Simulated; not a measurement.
# ErNiSb, PBE: a self-consistent calculation at fixed positions

Program: an electronic-structure code (development build), plane waves with its own PAW datasets. The cell matches entry 1524278 of the Crystallography Open Database, at 1.023 times its volume per atom.

## Input

Lengths are in Å, energies in eV and positions fractional. Keys for the starting density, mixing and convergence are left out.

```yaml
crystal:
  lattice:
    - [0.0, 3.159259, 3.159259]
    - [3.159259, 0.0, 3.159259]
    - [3.159259, 3.159259, 0.0]
  atoms:
    - { symbol: Er, position: [0.5, 0.5, 0.5] }
    - { symbol: Ni, position: [0.25, 0.25, 0.25] }
    - { symbol: Sb, position: [0.0, 0.0, 0.0] }
kpoints:
  mp_grid: { grid: [5, 5, 5], shift: [0.0, 0.0, 0.0] }
magnetization:
  spin_polarized: false
scf:
  occupations: { method: gaussian, width: 0.1063 }
  lower_state_search: "off"
hamiltonian:
  pseudopotentials: { kind: paw }
  xc: pbe
basis:
  ecutwfc: 420
```

## Result

- Free energy: -24412.1181 eV per cell, -8137.3727 eV per atom (its zero depends on the PAW datasets)
- Energy extrapolated to zero smearing: -24412.0233 eV per cell
- Valence electrons: 55
- k-points at the start of the run: 10
- Spin: not polarised

Electrons near each atom are the smooth valence density's integral over a sphere (radii in Å: Er 1.40, Ni 1.38, Sb 1.40). The spheres may overlap, only waves up to 11 Å⁻¹ are summed, and the values aren't ionic charges.

| Atom | Electrons |
|---|---|
| Er 1 | 20.14 |
| Ni 2 | 17.74 |
| Sb 3 | 13.26 |

Long-wave Fourier components of the smooth valence density, as its integral over the cell times exp(-iG·r), in electrons:

| h k l | d, Å | Re | Im |
|---|---|---|---|
| 0 1 0 | 3.648 | -5.98 | -14.8 |
| 1 0 0 | 3.648 | -5.98 | -14.8 |
| 0 0 1 | 3.648 | -5.98 | -14.8 |
| 1 1 1 | 3.648 | -5.98 | 14.8 |
| 0 1 1 | 3.159 | 10.3 | 0.00 |
| 1 0 1 | 3.159 | 10.3 | 0.00 |
| 1 1 0 | 3.159 | 10.3 | 0.00 |
| 1 -1 0 | 2.234 | 29.5 | 0.00 |
| 0 1 -1 | 2.234 | 29.5 | 0.00 |
| 1 0 -1 | 2.234 | 29.5 | 0.00 |
| 1 2 1 | 2.234 | 29.5 | 0.00 |
| 2 1 1 | 2.234 | 29.5 | 0.00 |
| 1 1 2 | 2.234 | 29.5 | 0.00 |
| 0 1 2 | 1.905 | -4.19 | 9.98 |

This state isn't known to be the ground state.
